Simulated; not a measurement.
# Zn2AgAuIrY2H6, r2SCAN: a self-consistent calculation at fixed positions

Program: an electronic-structure code (development build), plane waves with its own PAW datasets. The cell is a stack of two films. It was generated, and needn't be a real material.

## Input

Lengths are in Å, energies in eV and positions fractional. Keys for the starting density, mixing and convergence are left out.

```yaml
crystal:
  lattice:
    - [4.845806, -0.01317, 0.048944]
    - [-2.411497, -4.373175, 0.049237]
    - [0.085895, -0.149369, 8.471403]
  atoms:
    - { symbol: Zn, position: [0.212293, 0.385062, 0.319039] }
    - { symbol: Zn, position: [0.879731, 0.718459, 0.145014] }
    - { symbol: Ag, position: [0.513115, 0.040212, 0.213884] }
    - { symbol: Au, position: [0.196424, 0.376151, 0.036667] }
    - { symbol: Ir, position: [0.778497, 0.08743, 0.684201] }
    - { symbol: "Y", position: [0.09961, 0.774854, 0.823675] }
    - { symbol: "Y", position: [0.450995, 0.408826, 0.521491] }
    - { symbol: H, position: [0.081393, 0.225157, 0.810713] }
    - { symbol: H, position: [0.61849, 0.226055, 0.78922] }
    - { symbol: H, position: [0.461495, 0.927611, 0.564021] }
    - { symbol: H, position: [0.946255, 0.963946, 0.547663] }
    - { symbol: H, position: [0.954061, 0.370284, 0.539549] }
    - { symbol: H, position: [0.610316, 0.785659, 0.798388] }
kpoints:
  mp_grid: { grid: [4, 4, 2], shift: [0.0, 0.5, 0.5] }
magnetization:
  spin_polarized: false
scf:
  occupations: { method: gaussian, width: 0.0492 }
  lower_state_search: "off"
hamiltonian:
  pseudopotentials: { kind: paw }
  xc: r2scan
basis:
  ecutwfc: 500
```

## Result

- Free energy: -47183.1229 eV per cell, -3629.4710 eV per atom (its zero depends on the PAW datasets)
- Energy extrapolated to zero smearing: -47183.1211 eV per cell
- Valence electrons: 107
- k-points at the start of the run: 16
- Spin: not polarised

Electrons near each atom are the smooth valence density's integral over a sphere (radii in Å: Zn 1.40, Ag 1.40, Au 1.40, Ir 1.40, Y 1.40, H 0.66). The spheres may overlap, only waves up to 11 Å⁻¹ are summed, and the values aren't ionic charges.

| Atom | Electrons |
|---|---|
| Zn 1 | 11.88 |
| Zn 2 | 11.07 |
| Ag 3 | 17.95 |
| Au 4 | 17.91 |
| Ir 5 | 16.75 |
| Y 6 | 8.79 |
| Y 7 | 9.17 |
| H 8 | 0.71 |
| H 9 | 0.79 |
| H 10 | 0.69 |
| H 11 | 0.70 |
| H 12 | 0.69 |
| H 13 | 0.75 |

Long-wave Fourier components of the smooth valence density, as its integral over the cell times exp(-iG·r), in electrons:

| h k l | d, Å | Re | Im |
|---|---|---|---|
| 0 0 1 | 8.466 | 10.1 | -12.8 |
| 0 1 0 | 4.378 | 2.50 | -15.7 |
| 1 0 0 | 4.248 | 0.57 | -8.30 |
| 0 0 2 | 4.233 | -15.4 | -20.9 |
| 1 -1 0 | 4.231 | -0.41 | 16.5 |
| 0 1 1 | 3.944 | -6.70 | 13.9 |
| 1 0 1 | 3.850 | -1.54 | 1.91 |
| 0 1 -1 | 3.835 | -0.62 | -0.01 |
| 1 -1 1 | 3.786 | -5.45 | -3.62 |
| 1 -1 -1 | 3.783 | 2.74 | -1.29 |
| 1 0 -1 | 3.746 | 24.3 | -20.3 |
| 0 1 2 | 3.097 | -26.2 | -15.0 |
| 1 0 2 | 3.051 | 21.5 | -11.5 |
| 1 -1 2 | 2.994 | 21.1 | 5.54 |

This state isn't known to be the ground state.
